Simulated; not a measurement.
# BaAs2Mn2, a composed functional: a self-consistent calculation at fixed positions

Program: an electronic-structure code (development build), plane waves with its own PAW datasets. The cell is a known structure type with other elements put in, then strained and with its atoms displaced. It was generated, and needn't be a real material.

## Input

Lengths are in Å, energies in eV and positions fractional. Keys for the starting density, mixing and convergence are left out.

```yaml
crystal:
  lattice:
    - [-0.015065, 4.167006, -0.008319]
    - [4.157661, -0.015065, 0.026703]
    - [2.028101, 2.089428, -6.789786]
  atoms:
    - { symbol: Ba, position: [0.970252, 0.99009, 0.033508] }
    - { symbol: As, position: [0.32655, 0.362452, 0.286073] }
    - { symbol: As, position: [0.597396, 0.654457, 0.705271] }
    - { symbol: Mn, position: [0.728437, 0.253729, 0.509392] }
    - { symbol: Mn, position: [0.277399, 0.818115, 0.442923] }
kpoints:
  mp_grid: { grid: [5, 5, 3], shift: [0.0, 0.5, 0.5] }
magnetization:
  spin_polarized: false
scf:
  occupations: { method: fermi_dirac }
  lower_state_search: "off"
hamiltonian:
  pseudopotentials: { kind: paw }
  xc: { exchange: slater, correlation: pbe }
basis:
  ecutwfc: 420
```

## Result

- Free energy: -22818.8402 eV per cell, -4563.7680 eV per atom (its zero depends on the PAW datasets)
- Energy extrapolated to zero smearing: -22818.6767 eV per cell
- Valence electrons: 70
- k-points at the start of the run: 38
- Spin: not polarised

Electrons near each atom are the smooth valence density's integral over a sphere (radii in Å: Ba 1.40, As 1.40, Mn 1.40). The spheres may overlap, only waves up to 11 Å⁻¹ are summed, and the values aren't ionic charges.

| Atom | Electrons |
|---|---|
| Ba 1 | 7.32 |
| As 2 | 14.30 |
| As 3 | 13.99 |
| Mn 4 | 14.38 |
| Mn 5 | 14.50 |

Long-wave Fourier components of the smooth valence density, as its integral over the cell times exp(-iG·r), in electrons:

| h k l | d, Å | Re | Im |
|---|---|---|---|
| 0 0 1 | 6.798 | -26.1 | -5.88 |
| 0 1 0 | 3.990 | -4.35 | -0.01 |
| 1 0 1 | 3.988 | -8.90 | -3.76 |
| 1 0 0 | 3.980 | -13.7 | -2.66 |
| 0 1 1 | 3.962 | -9.19 | -0.40 |
| 0 0 2 | 3.399 | 4.20 | 3.29 |
| 0 1 -1 | 3.083 | 14.2 | 2.57 |
| 1 0 2 | 3.074 | 27.0 | 6.24 |
| 1 0 -1 | 3.062 | 28.3 | 3.88 |
| 0 1 2 | 3.044 | 17.3 | -1.49 |
| 1 -1 0 | 2.954 | 2.25 | 1.91 |
| 1 1 1 | 2.933 | 2.49 | 6.24 |
| 1 -1 1 | 2.721 | 14.7 | 4.50 |
| 1 1 0 | 2.699 | 16.6 | -4.40 |

This state isn't known to be the ground state.
